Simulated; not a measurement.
# Ba3Sc3Na3, HSE06: a self-consistent calculation at fixed positions

Program: an electronic-structure code (development build), plane waves with its own PAW datasets. The cell is a known structure type with other elements put in, at an estimated volume. It was generated, and needn't be a real material.

## Input

Lengths are in Å, energies in eV and positions fractional. Keys for the starting density, mixing and convergence are left out.

```yaml
crystal:
  lattice:
    - [4.055877, 7.024981, 0.0]
    - [-4.055877, 7.024981, 0.0]
    - [0.0, 0.0, 4.807]
  atoms:
    - { symbol: Ba, position: [0.4195, 0.5805, 0.0] }
    - { symbol: Ba, position: [0.5805, 0.0, 0.0] }
    - { symbol: Ba, position: [0.0, 0.4195, 0.0] }
    - { symbol: Sc, position: [0.0, 0.0, 0.0] }
    - { symbol: Na, position: [0.241, 0.0, 0.5] }
    - { symbol: Na, position: [0.0, 0.759, 0.5] }
    - { symbol: Na, position: [0.759, 0.241, 0.5] }
    - { symbol: Sc, position: [0.6667, 0.6666, 0.5] }
    - { symbol: Sc, position: [0.3333, 0.3334, 0.5] }
kpoints:
  mp_grid: { grid: [2, 2, 2], shift: [0, 0, 0] }
magnetization:
  spin_polarized: false
scf:
  occupations: { method: fermi_dirac }
hamiltonian:
  pseudopotentials: { kind: paw }
  xc: hse06
basis:
  ecutwfc: 420
```

## Result

The hybrid ran on the mesh above. Its free energy and density were then corrected to a 3×3×4 mesh, by adding the change that a PBE run showed between the two meshes.

- Free energy: -28723.2316 eV per cell, -3191.4702 eV per atom (its zero depends on the PAW datasets)
- Valence electrons: 90
- k-points at the start of the run: 6
- Spin: not polarised

Electrons near each atom are the smooth valence density's integral over a sphere (radii in Å: Ba 1.40, Sc 1.40, Na 1.40). The spheres may overlap, only waves up to 11 Å⁻¹ are summed, and the values aren't ionic charges.

| Atom | Electrons |
|---|---|
| Ba 1 | 7.45 |
| Ba 2 | 7.45 |
| Ba 3 | 7.45 |
| Sc 4 | 9.34 |
| Na 5 | 8.47 |
| Na 6 | 8.47 |
| Na 7 | 8.47 |
| Sc 8 | 9.37 |
| Sc 9 | 9.37 |

Long-wave Fourier components of the smooth valence density, as its integral over the cell times exp(-iG·r), in electrons:

| h k l | d, Å | Re | Im |
|---|---|---|---|
| 0 1 0 | 7.025 | 3.30 | 0.00 |
| 1 0 0 | 7.025 | 3.31 | 0.00 |
| 1 1 0 | 7.025 | 3.31 | 0.00 |
| 0 0 1 | 4.807 | -12.9 | 0.00 |
| 1 -1 0 | 4.056 | 10.0 | -4.44 |
| 1 2 0 | 4.056 | 10.0 | -4.44 |
| 2 1 0 | 4.056 | 10.0 | 4.44 |
| 0 1 1 | 3.967 | 3.07 | 0.00 |
| 0 1 -1 | 3.967 | 3.07 | 0.00 |
| 1 0 1 | 3.967 | 3.06 | 0.00 |
| 1 0 -1 | 3.967 | 3.06 | 0.00 |
| 1 1 1 | 3.967 | 3.06 | 0.00 |
| 1 1 -1 | 3.967 | 3.06 | 0.00 |
| 0 2 0 | 3.513 | 1.98 | 0.00 |

This state isn't known to be the ground state.
